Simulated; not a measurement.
# Ba12Si8Al8As, a composed functional: a self-consistent calculation at fixed positions

Program: an electronic-structure code (development build), plane waves with its own PAW datasets. The cell is a crystal's, with a point defect. It was generated, and needn't be a real material.

## Input

Lengths are in Å, energies in eV and positions fractional. Keys for the starting density, mixing and convergence are left out.

```yaml
crystal:
  lattice:
    - [7.0e-05, -0.051397, 10.291838]
    - [8.519833, -0.023077, 5.8e-05]
    - [2.103085, 9.892696, -2.622436]
  atoms:
    - { symbol: Ba, position: [0.999688, 0.25805, 0.002028] }
    - { symbol: Ba, position: [0.999185, 0.756512, 0.988096] }
    - { symbol: Ba, position: [0.499646, 0.749528, 0.998345] }
    - { symbol: Ba, position: [0.499872, 0.252243, 0.003352] }
    - { symbol: Si, position: [0.18455, 0.316678, 0.731857] }
    - { symbol: Si, position: [0.180741, 0.810846, 0.725379] }
    - { symbol: Si, position: [0.690193, 0.818004, 0.739192] }
    - { symbol: Si, position: [0.687765, 0.317532, 0.731965] }
    - { symbol: Si, position: [0.319437, 0.678773, 0.269847] }
    - { symbol: Si, position: [0.313237, 0.191952, 0.258328] }
    - { symbol: Si, position: [0.820458, 0.176421, 0.269012] }
    - { symbol: Si, position: [0.819331, 0.679697, 0.270818] }
    - { symbol: Al, position: [0.219385, 0.526741, 0.870407] }
    - { symbol: Al, position: [0.215902, 0.036308, 0.873913] }
    - { symbol: Al, position: [0.718056, 0.026152, 0.875122] }
    - { symbol: Al, position: [0.715351, 0.532083, 0.871503] }
    - { symbol: Al, position: [0.282633, 0.471479, 0.127696] }
    - { symbol: Al, position: [0.284398, 0.959502, 0.136318] }
    - { symbol: Al, position: [0.780791, 0.970165, 0.132336] }
    - { symbol: Al, position: [0.780302, 0.470642, 0.130913] }
    - { symbol: Ba, position: [0.092996, 0.401276, 0.363831] }
    - { symbol: Ba, position: [0.090665, 0.90195, 0.364684] }
    - { symbol: Ba, position: [0.592694, 0.900722, 0.368305] }
    - { symbol: Ba, position: [0.588841, 0.412461, 0.367393] }
    - { symbol: Ba, position: [0.406675, 0.584744, 0.630261] }
    - { symbol: Ba, position: [0.406559, 0.087309, 0.625212] }
    - { symbol: Ba, position: [0.906996, 0.093893, 0.634502] }
    - { symbol: Ba, position: [0.90402, 0.592539, 0.630391] }
    - { symbol: As, position: [0.778056, 0.729939, 0.079414] }
kpoints:
  mp_grid: { grid: [2, 2, 2], shift: [0.0, 0.0, 0.5] }
magnetization:
  spin_polarized: false
scf:
  occupations: { method: fermi_dirac }
  lower_state_search: "off"
hamiltonian:
  pseudopotentials: { kind: paw }
  xc: { exchange: r2scan, correlation: pbe }
basis:
  ecutwfc: 500
```

## Result

- Free energy: -85875.0152 eV per cell, -2961.2074 eV per atom (its zero depends on the PAW datasets)
- Energy extrapolated to zero smearing: -85874.7821 eV per cell
- Valence electrons: 191
- k-points at the start of the run: 4
- Spin: not polarised

Electrons near each atom are the smooth valence density's integral over a sphere (radii in Å: Ba 1.40, Si 1.40, Al 1.40, As 1.40). The spheres may overlap, only waves up to 11 Å⁻¹ are summed, and the values aren't ionic charges.

| Atom | Electrons |
|---|---|
| Ba 1 | 7.39 |
| Ba 2 | 7.50 |
| Ba 3 | 7.47 |
| Ba 4 | 7.39 |
| Si 5 | 3.24 |
| Si 6 | 3.18 |
| Si 7 | 3.26 |
| Si 8 | 3.20 |
| Si 9 | 3.27 |
| Si 10 | 3.25 |
| Si 11 | 3.21 |
| Si 12 | 4.14 |
| Al 13 | 2.13 |
| Al 14 | 2.05 |
| Al 15 | 2.12 |
| Al 16 | 2.11 |
| Al 17 | 2.16 |
| Al 18 | 2.10 |
| Al 19 | 2.42 |
| Al 20 | 2.45 |
| Ba 21 | 7.38 |
| Ba 22 | 7.38 |
| Ba 23 | 7.38 |
| Ba 24 | 7.38 |
| Ba 25 | 7.37 |
| Ba 26 | 7.36 |
| Ba 27 | 7.38 |
| Ba 28 | 7.38 |
| As 29 | 15.20 |

Long-wave Fourier components of the smooth valence density, as its integral over the cell times exp(-iG·r), in electrons:

| h k l | d, Å | Re | Im |
|---|---|---|---|
| 1 0 0 | 9.935 | 2.67 | 14.2 |
| 0 0 1 | 9.885 | 11.8 | -7.14 |
| 0 1 0 | 8.338 | -2.78 | 14.4 |
| 1 0 -1 | 8.151 | -3.52 | 12.6 |
| 0 1 1 | 7.137 | 4.52 | 12.6 |
| 1 1 0 | 6.563 | -13.5 | 0.76 |
| 1 0 1 | 6.240 | 7.98 | 11.5 |
| 1 -1 -1 | 6.233 | 12.5 | 3.29 |
| 1 -1 0 | 6.224 | 14.4 | -3.23 |
| 0 1 -1 | 5.812 | -7.17 | 10.3 |
| 1 1 -1 | 5.494 | -11.3 | -5.54 |
| 1 1 1 | 5.441 | -11.9 | 7.14 |
| 2 0 -1 | 4.992 | 7.34 | -1.72 |
| 1 0 -2 | 4.973 | -10.1 | 7.81 |

This state isn't known to be the ground state.
